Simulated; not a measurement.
# VF5Cs2Tl, PBE +U: a self-consistent calculation at fixed positions

Program: an electronic-structure code (development build), plane waves with its own PAW datasets. The cell is a crystal's, with a point defect. It was generated, and needn't be a real material.

## Input

Lengths are in Å, energies in eV and positions fractional. Keys for the starting density, mixing and convergence are left out.

```yaml
crystal:
  lattice:
    - [-0.006956, 4.430126, 4.560953]
    - [4.420094, 0.015706, 4.538291]
    - [4.466636, 4.454006, -0.030837]
  atoms:
    - { symbol: V, position: [0.98548, 0.019962, 0.991011], spin: 2.0 }
    - { symbol: F, position: [0.794151, 0.225398, 0.218784] }
    - { symbol: F, position: [0.204197, 0.791009, 0.791377] }
    - { symbol: F, position: [0.795443, 0.201567, 0.802318] }
    - { symbol: F, position: [0.216214, 0.220259, 0.777402] }
    - { symbol: F, position: [0.806047, 0.769128, 0.23089] }
    - { symbol: Cs, position: [0.244373, 0.245724, 0.229846] }
    - { symbol: Cs, position: [0.737195, 0.774721, 0.733273] }
    - { symbol: Tl, position: [0.492324, 0.513177, 0.494197] }
kpoints:
  mp_grid: { grid: [4, 4, 4], shift: [0.5, 0.5, 0.5] }
magnetization:
  spin_polarized: true
scf:
  occupations: { method: fermi_dirac }
  lower_state_search: "off"
hamiltonian:
  pseudopotentials: { kind: paw }
  xc: pbe
  hubbard:
    projectors: all-electron-ortho-atomic
    sites: [{ species: V, l: d, u_eff: 2.14 }]
total_charge: -1
basis:
  ecutwfc: 420
```

## Result

- Free energy: -29736.3060 eV per cell, -3304.0340 eV per atom (its zero depends on the PAW datasets)
- Energy extrapolated to zero smearing: -29736.2638 eV per cell
- Valence electrons: 80
- k-points at the start of the run: 32
- Spin: collinear
- Total spin moment of the cell: about 3.5 μB

Electrons near each atom are the smooth valence density's integral over a sphere (radii in Å: V 1.40, F 0.96, Cs 1.40, Tl 1.40). The spheres may overlap, only waves up to 11 Å⁻¹ are summed, and the values aren't ionic charges. The spin moments are the program's own, from other spheres that don't overlap.

| Atom | Electrons | Spin moment, μB |
|---|---|---|
| V 1 | 13.70 | 1.73 |
| F 2 | 6.75 | 0.02 |
| F 3 | 6.75 | 0.02 |
| F 4 | 6.86 | 0.04 |
| F 5 | 6.74 | 0.02 |
| F 6 | 6.73 | 0.02 |
| Cs 7 | 6.74 | 0.02 |
| Cs 8 | 6.74 | 0.02 |
| Tl 9 | 11.29 | 0.04 |

Eigenvalues of the Hubbard occupation matrices (spin up; spin down):

- V 1 3d: 0.16 0.22 0.89 0.96 0.98; 0.06 0.07 0.07 0.13 0.15

Long-wave Fourier components of the smooth valence density, as its integral over the cell times exp(-iG·r), in electrons:

| h k l | d, Å | Re | Im |
|---|---|---|---|
| 0 0 1 | 5.213 | 7.75 | 6.21 |
| 1 0 0 | 5.175 | 9.47 | 6.39 |
| 1 1 1 | 5.166 | 7.40 | 5.86 |
| 0 1 0 | 5.141 | 8.30 | -6.76 |
| 1 1 0 | 4.565 | 17.0 | -0.68 |
| 0 1 1 | 4.447 | 17.1 | -0.79 |
| 1 0 1 | 4.434 | 29.3 | 2.59 |
| 1 0 -1 | 3.204 | 8.37 | 0.33 |
| 0 1 -1 | 3.183 | 18.3 | -7.89 |
| 2 1 1 | 3.178 | 19.6 | 6.10 |
| 1 2 1 | 3.166 | 7.44 | 0.43 |
| 1 1 2 | 3.154 | 18.4 | 5.95 |
| 1 -1 0 | 3.126 | 18.4 | 5.01 |
| 1 1 -1 | 2.751 | 1.01 | -5.21 |

This state isn't known to be the ground state.
